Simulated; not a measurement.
# CsTeAg5S2, PBE: a self-consistent calculation at fixed positions

Program: an electronic-structure code (development build), plane waves with its own PAW datasets. The cell is a slab in vacuum. It was generated, and needn't be a real material.

## Input

Lengths are in Å, energies in eV and positions fractional. Keys for the starting density, mixing and convergence are left out.

```yaml
crystal:
  lattice:
    - [4.250608, 0.0, 0.0]
    - [0.005036, 4.22968, 0.0]
    - [0.0, 0.0, 18.905849]
  atoms:
    - { symbol: Cs, position: [0.465572, 0.424801, 0.358638] }
    - { symbol: Te, position: [0.504834, 0.521728, 0.05447] }
    - { symbol: Ag, position: [0.997457, 0.967233, 0.055618] }
    - { symbol: Ag, position: [0.969344, 0.443171, 0.168224] }
    - { symbol: Ag, position: [0.481499, 0.92804, 0.181785] }
    - { symbol: Ag, position: [0.956493, 0.342022, 0.537833] }
    - { symbol: Ag, position: [0.42691, 0.855442, 0.542107] }
    - { symbol: S, position: [0.981752, 0.925766, 0.245034] }
    - { symbol: S, position: [0.96184, 0.833372, 0.462949] }
kpoints:
  mp_grid: { grid: [4, 4, 1], shift: [0.5, 0.0, 0.0] }
magnetization:
  spin_polarized: false
scf:
  occupations: { method: fermi_dirac }
  lower_state_search: "off"
hamiltonian:
  pseudopotentials: { kind: paw }
  xc: pbe
basis:
  ecutwfc: 420
```

## Result

- Free energy: -52408.7099 eV per cell, -5823.1900 eV per atom (its zero depends on the PAW datasets)
- Energy extrapolated to zero smearing: -52408.6590 eV per cell
- Valence electrons: 132
- k-points at the start of the run: 8
- Spin: not polarised

Electrons near each atom are the smooth valence density's integral over a sphere (radii in Å: Cs 1.40, Te 1.40, Ag 1.40, S 1.32). The spheres may overlap, only waves up to 11 Å⁻¹ are summed, and the values aren't ionic charges.

| Atom | Electrons |
|---|---|
| Cs 1 | 6.70 |
| Te 2 | 14.04 |
| Ag 3 | 17.94 |
| Ag 4 | 18.07 |
| Ag 5 | 18.13 |
| Ag 6 | 17.99 |
| Ag 7 | 17.96 |
| S 8 | 5.39 |
| S 9 | 5.30 |

Long-wave Fourier components of the smooth valence density, as the integral over the cell of the density times exp(-iG·r), in electrons:

| h k l | d, Å | Re | Im |
|---|---|---|---|
| 0 0 1 | 18.906 | 2.14 | -49.8 |
| 0 0 2 | 9.453 | 33.8 | -57.9 |
| 0 0 3 | 6.302 | -41.2 | 0.71 |
| 0 0 4 | 4.726 | 14.5 | -23.1 |
| 1 0 0 | 4.251 | 7.26 | -0.54 |
| 0 1 0 | 4.230 | 4.76 | 8.38 |
| 1 0 1 | 4.147 | 4.19 | 1.77 |
| 1 0 -1 | 4.147 | 0.63 | 5.29 |
| 0 1 1 | 4.128 | 5.23 | 2.11 |
| 0 1 -1 | 4.128 | -2.21 | 4.81 |
| 1 0 2 | 3.877 | 6.74 | -7.76 |
| 1 0 -2 | 3.877 | 5.57 | 4.89 |
| 0 1 2 | 3.861 | 4.77 | -1.86 |
| 0 1 -2 | 3.861 | -3.67 | 7.12 |

This state isn't known to be the ground state.
